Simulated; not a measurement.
# BaFeO3, PBE0: a self-consistent calculation at fixed positions

Program: an electronic-structure code (development build), plane waves with its own PAW datasets. The cell is a known structure type with other elements put in, at an estimated volume. It was generated, and needn't be a real material.

## Input

Lengths are in Å, energies in eV and positions fractional. Keys for the starting density, mixing and convergence are left out.

```yaml
crystal:
  lattice:
    - [3.99922821, 0.0, 0.0]
    - [0.0, 3.99922821, 0.0]
    - [0.0, 0.0, 3.99922821]
  atoms:
    - { symbol: Ba, position: [0.5, 0.5, 0.5], spin: 0.0 }
    - { symbol: Fe, position: [0.0, 0.0, 0.0], spin: 2.8 }
    - { symbol: O, position: [0.0, 0.0, 0.5], spin: 0.0 }
    - { symbol: O, position: [0.5, 0.0, 0.0], spin: 0.0 }
    - { symbol: O, position: [0.0, 0.5, 0.0], spin: 0.0 }
  symmetry: { detect: false, time_reversal: true }
kpoints:
  mp_grid: { grid: [3, 3, 3], shift: [0, 0, 0] }
magnetization:
  spin_polarized: true
scf:
  occupations: { method: fermi_dirac, width: 0.055 }
hamiltonian:
  pseudopotentials: { kind: paw }
  xc: pbe0
basis:
  ecutwfc: 420
```

## Result

- Free energy: -12136.6829 eV per cell, -2427.3366 eV per atom (its zero depends on the PAW datasets)
- Energy extrapolated to zero smearing: -12136.6828 eV per cell
- Valence electrons: 44
- k-points at the start of the run: 14
- Spin: collinear
- Total spin moment of the cell: about 3.9 μB

Electrons near each atom are the smooth valence density's integral over a sphere (radii in Å: Ba 1.40, Fe 1.40, O 0.95). The spheres may overlap, only waves up to 11 Å⁻¹ are summed, and the values aren't ionic charges. The spin moments are the program's own, from other spheres that don't overlap.

| Atom | Electrons | Spin moment, μB |
|---|---|---|
| Ba 1 | 7.40 | 0.01 |
| Fe 2 | 15.83 | 3.65 |
| O 3 | 5.66 | 0.00 |
| O 4 | 5.66 | 0.00 |
| O 5 | 5.66 | 0.00 |

Long-wave Fourier components of the smooth valence density, as its integral over the cell times exp(-iG·r), in electrons:

| h k l | d, Å | Re | Im |
|---|---|---|---|
| 0 0 1 | 3.999 | 12.5 | 0.00 |
| 0 1 0 | 3.999 | 12.5 | 0.00 |
| 1 0 0 | 3.999 | 12.5 | 0.00 |
| 0 1 1 | 2.828 | 9.40 | 0.00 |
| 0 1 -1 | 2.828 | 9.40 | 0.00 |
| 1 0 1 | 2.828 | 9.39 | 0.00 |
| 1 0 -1 | 2.828 | 9.39 | 0.00 |
| 1 1 0 | 2.828 | 9.40 | 0.00 |
| 1 -1 0 | 2.828 | 9.40 | 0.00 |
| 1 1 1 | 2.309 | -3.25 | 0.00 |
| 1 1 -1 | 2.309 | -3.25 | 0.00 |
| 1 -1 1 | 2.309 | -3.25 | 0.00 |
| 1 -1 -1 | 2.309 | -3.25 | 0.00 |
| 0 0 2 | 2.000 | 18.2 | 0.00 |

This state isn't known to be the ground state. A hybrid can settle in a wrong state on a partly filled d or f shell, so these values are doubtful.
